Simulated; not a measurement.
# Au2Rb2Se2, a composed functional: a self-consistent calculation at fixed positions

Program: an electronic-structure code (development build), plane waves with its own PAW datasets. The cell is strained, with displaced atoms. It was generated, and needn't be a real material.

## Input

Lengths are in Å, energies in eV and positions fractional. Keys for the starting density, mixing and convergence are left out.

```yaml
crystal:
  lattice:
    - [3.432403, 4.162878, 0.010025]
    - [3.453088, -4.179715, 0.015295]
    - [-0.025178, 0.004265, -6.962795]
  atoms:
    - { symbol: Au, position: [0.999235, 0.97694, 0.99012] }
    - { symbol: Au, position: [0.002402, 0.006028, 0.486175] }
    - { symbol: Rb, position: [0.360652, 0.619412, 0.763318] }
    - { symbol: Rb, position: [0.6167, 0.350537, 0.248363] }
    - { symbol: Se, position: [0.793449, 0.204327, 0.763497] }
    - { symbol: Se, position: [0.205171, 0.80164, 0.2619] }
kpoints:
  mp_grid: { grid: [2, 2, 2], shift: [0, 0, 0] }
magnetization:
  spin_polarized: false
scf:
  occupations: { method: fermi_dirac }
hamiltonian:
  pseudopotentials: { kind: paw }
  xc:
    exchange: hjs_pbesol
    correlation: pbesol
    exx: { coeff: 0.237, omega: 0.281 }
basis:
  ecutwfc: 420
```

## Result

The hybrid ran on the mesh above. Its free energy and density were then corrected to a 4×4×3 mesh, by adding the change that a PBEsol run showed between the two meshes.

- Free energy: -43433.5012 eV per cell, -7238.9169 eV per atom (its zero depends on the PAW datasets)
- Valence electrons: 88
- k-points at the start of the run: 8
- Spin: not polarised

Electrons near each atom are the smooth valence density's integral over a sphere (radii in Å: Au 1.40, Rb 1.40, Se 1.40). The spheres may overlap, only waves up to 11 Å⁻¹ are summed, and the values aren't ionic charges.

| Atom | Electrons |
|---|---|
| Au 1 | 17.90 |
| Au 2 | 17.91 |
| Rb 3 | 7.45 |
| Rb 4 | 7.46 |
| Se 5 | 15.11 |
| Se 6 | 15.23 |

Long-wave Fourier components of the smooth valence density, as the integral over the cell of the density times exp(-iG·r), in electrons:

| h k l | d, Å | Re | Im |
|---|---|---|---|
| 0 0 1 | 6.963 | 0.89 | -0.45 |
| 0 1 0 | 5.323 | 31.8 | 0.71 |
| 1 0 0 | 5.298 | 30.7 | -0.78 |
| 0 1 -1 | 4.242 | -16.5 | 2.64 |
| 1 0 -1 | 4.226 | 16.4 | 1.84 |
| 0 1 1 | 4.216 | 15.4 | -0.66 |
| 1 0 1 | 4.206 | -16.9 | 2.09 |
| 1 -1 0 | 4.171 | 6.45 | -2.20 |
| 1 -1 1 | 3.580 | -23.4 | -1.18 |
| 1 -1 -1 | 3.576 | 22.8 | -0.35 |
| 0 0 2 | 3.481 | -7.42 | 8.47 |
| 1 1 0 | 3.443 | 58.8 | 2.50 |
| 1 1 -1 | 3.095 | 0.88 | 2.78 |
| 1 1 1 | 3.077 | -0.02 | 2.23 |

This state isn't known to be the ground state.
